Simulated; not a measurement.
# Zn4Ni4Pb4, r2SCAN: a self-consistent calculation at fixed positions

Program: an electronic-structure code (development build), plane waves with its own PAW datasets. The cell is a known structure type with other elements put in, at an estimated volume. It was generated, and needn't be a real material.

## Input

Lengths are in Å, energies in eV and positions fractional. Keys for the starting density, mixing and convergence are left out.

```yaml
crystal:
  lattice:
    - [7.088299, 0.0, 0.0]
    - [0.0, 4.457829, 0.0]
    - [0.0, 0.0, 7.601163]
  atoms:
    - { symbol: Zn, position: [0.00194, 0.25, 0.68763] }
    - { symbol: Zn, position: [0.49806, 0.75, 0.18763] }
    - { symbol: Zn, position: [0.50194, 0.25, 0.81237] }
    - { symbol: Zn, position: [0.99806, 0.75, 0.31237] }
    - { symbol: Ni, position: [0.34605, 0.25, 0.44589] }
    - { symbol: Ni, position: [0.15395, 0.75, 0.94589] }
    - { symbol: Ni, position: [0.84605, 0.25, 0.05411] }
    - { symbol: Ni, position: [0.65395, 0.75, 0.55411] }
    - { symbol: Pb, position: [0.21043, 0.25, 0.11862] }
    - { symbol: Pb, position: [0.28957, 0.75, 0.61862] }
    - { symbol: Pb, position: [0.71043, 0.25, 0.38138] }
    - { symbol: Pb, position: [0.78957, 0.75, 0.88138] }
kpoints:
  mp_grid: { grid: [3, 4, 3], shift: [0.5, 0.0, 0.0] }
magnetization:
  spin_polarized: false
scf:
  occupations: { method: fermi_dirac }
  lower_state_search: "off"
hamiltonian:
  pseudopotentials: { kind: paw }
  xc: r2scan
basis:
  ecutwfc: 500
```

## Result

- Free energy: -84362.8791 eV per cell, -7030.2399 eV per atom (its zero depends on the PAW datasets)
- Energy extrapolated to zero smearing: -84362.7951 eV per cell
- Valence electrons: 176
- k-points at the start of the run: 12
- Spin: not polarised

Electrons near each atom are the smooth valence density's integral over a sphere (radii in Å: Zn 1.40, Ni 1.38, Pb 1.40). The spheres may overlap, only waves up to 11 Å⁻¹ are summed, and the values aren't ionic charges.

| Atom | Electrons |
|---|---|
| Zn 1 | 10.92 |
| Zn 2 | 10.92 |
| Zn 3 | 10.92 |
| Zn 4 | 10.92 |
| Ni 5 | 17.51 |
| Ni 6 | 17.51 |
| Ni 7 | 17.51 |
| Ni 8 | 17.51 |
| Pb 9 | 12.19 |
| Pb 10 | 12.19 |
| Pb 11 | 12.19 |
| Pb 12 | 12.19 |

Long-wave Fourier components of the smooth valence density, as its integral over the cell times exp(-iG·r), in electrons:

| h k l | d, Å | Re | Im |
|---|---|---|---|
| 1 0 1 | 5.184 | 26.9 | 0.00 |
| 1 0 -1 | 5.184 | 26.9 | 0.00 |
| 0 1 1 | 3.845 | -10.4 | 0.00 |
| 0 1 -1 | 3.845 | 10.4 | 0.00 |
| 0 0 2 | 3.801 | 23.0 | 0.00 |
| 2 0 0 | 3.544 | -15.1 | 0.00 |
| 1 1 1 | 3.380 | 21.0 | 0.00 |
| 1 1 -1 | 3.380 | 21.0 | 0.00 |
| 1 -1 1 | 3.380 | -21.0 | 0.00 |
| 1 -1 -1 | 3.380 | -21.0 | 0.00 |
| 1 0 2 | 3.349 | -2.80 | 0.00 |
| 1 0 -2 | 3.349 | 2.80 | 0.00 |
| 2 0 1 | 3.212 | 8.01 | 0.00 |
| 2 0 -1 | 3.212 | -8.01 | 0.00 |

This state isn't known to be the ground state.
